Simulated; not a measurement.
# F2Cs2I4Cl2, PBE: a self-consistent calculation at fixed positions

Program: an electronic-structure code (development build), plane waves with its own PAW datasets. The cell is a known structure type with other elements put in, at an estimated volume. It was generated, and needn't be a real material.

## Input

Lengths are in Å, energies in eV and positions fractional. Keys for the starting density, mixing and convergence are left out.

```yaml
crystal:
  lattice:
    - [5.536582, 0.0, 0.0]
    - [0.0, 14.942419, 0.0]
    - [-0.200439, 0.0, 5.029993]
  atoms:
    - { symbol: F, position: [0.0, 0.0, 0.5] }
    - { symbol: F, position: [0.0, 0.5, 0.5] }
    - { symbol: Cs, position: [0.35556, 0.25, 0.48626] }
    - { symbol: Cs, position: [0.64444, 0.75, 0.51374] }
    - { symbol: I, position: [0.99848, 0.14368, 0.00569] }
    - { symbol: I, position: [0.00152, 0.64368, 0.99431] }
    - { symbol: I, position: [0.00152, 0.85632, 0.99431] }
    - { symbol: I, position: [0.99848, 0.35632, 0.00569] }
    - { symbol: Cl, position: [0.5, 0.0, 0.5] }
    - { symbol: Cl, position: [0.5, 0.5, 0.5] }
kpoints:
  mp_grid: { grid: [3, 2, 4], shift: [0.5, 0.0, 0.0] }
magnetization:
  spin_polarized: false
scf:
  occupations: { method: fermi_dirac }
  lower_state_search: "off"
hamiltonian:
  pseudopotentials: { kind: paw }
  xc: pbe
basis:
  ecutwfc: 420
```

## Result

- Free energy: -45168.3099 eV per cell, -4516.8310 eV per atom (its zero depends on the PAW datasets)
- Energy extrapolated to zero smearing: -45168.1748 eV per cell
- Valence electrons: 114
- k-points at the start of the run: 14
- Spin: not polarised

Electrons near each atom are the smooth valence density's integral over a sphere (radii in Å: F 0.96, Cs 1.40, I 1.40, Cl 1.28). The spheres may overlap, only waves up to 11 Å⁻¹ are summed, and the values aren't ionic charges.

| Atom | Electrons |
|---|---|
| F 1 | 6.46 |
| F 2 | 6.46 |
| Cs 3 | 6.70 |
| Cs 4 | 6.70 |
| I 5 | 14.91 |
| I 6 | 14.91 |
| I 7 | 14.91 |
| I 8 | 14.91 |
| Cl 9 | 5.93 |
| Cl 10 | 5.93 |

Long-wave Fourier components of the smooth valence density, as its integral over the cell times exp(-iG·r), in electrons:

| h k l | d, Å | Re | Im |
|---|---|---|---|
| 0 2 0 | 7.471 | -2.41 | 0.00 |
| 1 0 0 | 5.532 | 50.8 | 0.00 |
| 1 1 0 | 5.188 | -9.01 | 0.00 |
| 1 -1 0 | 5.188 | 9.01 | 0.00 |
| 0 0 1 | 5.030 | 19.2 | 0.00 |
| 0 1 1 | 4.767 | -2.47 | 0.00 |
| 0 1 -1 | 4.767 | 2.47 | 0.00 |
| 1 2 0 | 4.446 | -3.68 | 0.00 |
| 1 -2 0 | 4.446 | -3.68 | 0.00 |
| 0 2 1 | 4.173 | -24.4 | 0.00 |
| 0 2 -1 | 4.173 | -24.4 | 0.00 |
| 1 0 -1 | 3.798 | 50.4 | 0.00 |
| 0 4 0 | 3.736 | -13.3 | 0.00 |
| 1 3 0 | 3.702 | 6.97 | 0.00 |

This state isn't known to be the ground state.
